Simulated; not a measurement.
# Os4As6Br2, PBE: a self-consistent calculation at fixed positions

Program: an electronic-structure code (development build), plane waves with its own PAW datasets. The cell is a known structure type with other elements put in, then strained and with its atoms displaced. It was generated, and needn't be a real material.

## Input

Lengths are in Å, energies in eV and positions fractional. Keys for the starting density, mixing and convergence are left out.

```yaml
crystal:
  lattice:
    - [3.830862, 4.474333, -0.054427]
    - [3.913901, -4.547468, 0.195078]
    - [1.329846, 0.193899, -7.554116]
  atoms:
    - { symbol: Os, position: [0.132252, 0.84946, 0.996333] }
    - { symbol: Os, position: [0.860786, 0.130747, 0.476259] }
    - { symbol: Os, position: [0.642003, 0.353011, 0.906798] }
    - { symbol: Os, position: [0.36053, 0.65866, 0.434064] }
    - { symbol: As, position: [0.158551, 0.082529, 0.660917] }
    - { symbol: As, position: [0.063926, 0.162233, 0.183422] }
    - { symbol: As, position: [0.039148, 0.434893, 0.959554] }
    - { symbol: As, position: [0.462306, 0.025397, 0.448159] }
    - { symbol: As, position: [0.419584, 0.331621, 0.230333] }
    - { symbol: As, position: [0.30699, 0.425902, 0.748454] }
    - { symbol: Br, position: [0.639789, 0.890227, 0.948598] }
    - { symbol: Br, position: [0.901308, 0.619781, 0.447814] }
kpoints:
  mp_grid: { grid: [3, 3, 3], shift: [0.5, 0.5, 0.5] }
magnetization:
  spin_polarized: false
scf:
  occupations: { method: fermi_dirac }
  lower_state_search: "off"
hamiltonian:
  pseudopotentials: { kind: paw }
  xc: pbe
basis:
  ecutwfc: 420
```

## Result

- Free energy: -80228.6322 eV per cell, -6685.7193 eV per atom (its zero depends on the PAW datasets)
- Energy extrapolated to zero smearing: -80228.4102 eV per cell
- Valence electrons: 168
- k-points at the start of the run: 14
- Spin: not polarised

Electrons near each atom are the smooth valence density's integral over a sphere (radii in Å: Os 1.40, As 1.40, Br 1.40). The spheres may overlap, only waves up to 11 Å⁻¹ are summed, and the values aren't ionic charges.

| Atom | Electrons |
|---|---|
| Os 1 | 14.52 |
| Os 2 | 14.79 |
| Os 3 | 14.61 |
| Os 4 | 14.77 |
| As 5 | 14.33 |
| As 6 | 14.54 |
| As 7 | 14.71 |
| As 8 | 14.72 |
| As 9 | 14.21 |
| As 10 | 14.56 |
| Br 11 | 5.93 |
| Br 12 | 5.95 |

Long-wave Fourier components of the smooth valence density, as its integral over the cell times exp(-iG·r), in electrons:

| h k l | d, Å | Re | Im |
|---|---|---|---|
| 0 0 1 | 7.569 | -0.89 | -1.45 |
| 0 1 0 | 5.912 | 2.92 | -33.7 |
| 1 0 0 | 5.754 | 4.70 | -33.3 |
| 1 0 1 | 4.959 | 19.7 | 6.13 |
| 0 1 1 | 4.864 | -21.7 | -13.2 |
| 1 -1 0 | 4.505 | 7.68 | 6.16 |
| 0 1 -1 | 4.478 | -19.7 | 4.64 |
| 1 0 -1 | 4.277 | 15.1 | -2.45 |
| 1 -1 1 | 3.968 | 4.74 | -17.8 |
| 1 1 0 | 3.825 | 14.9 | -0.54 |
| 0 0 2 | 3.784 | 23.6 | 17.5 |
| 1 -1 -1 | 3.782 | -1.84 | -17.5 |
| 1 1 1 | 3.651 | -1.73 | 2.92 |
| 1 0 2 | 3.409 | -5.06 | -0.43 |

This state isn't known to be the ground state.
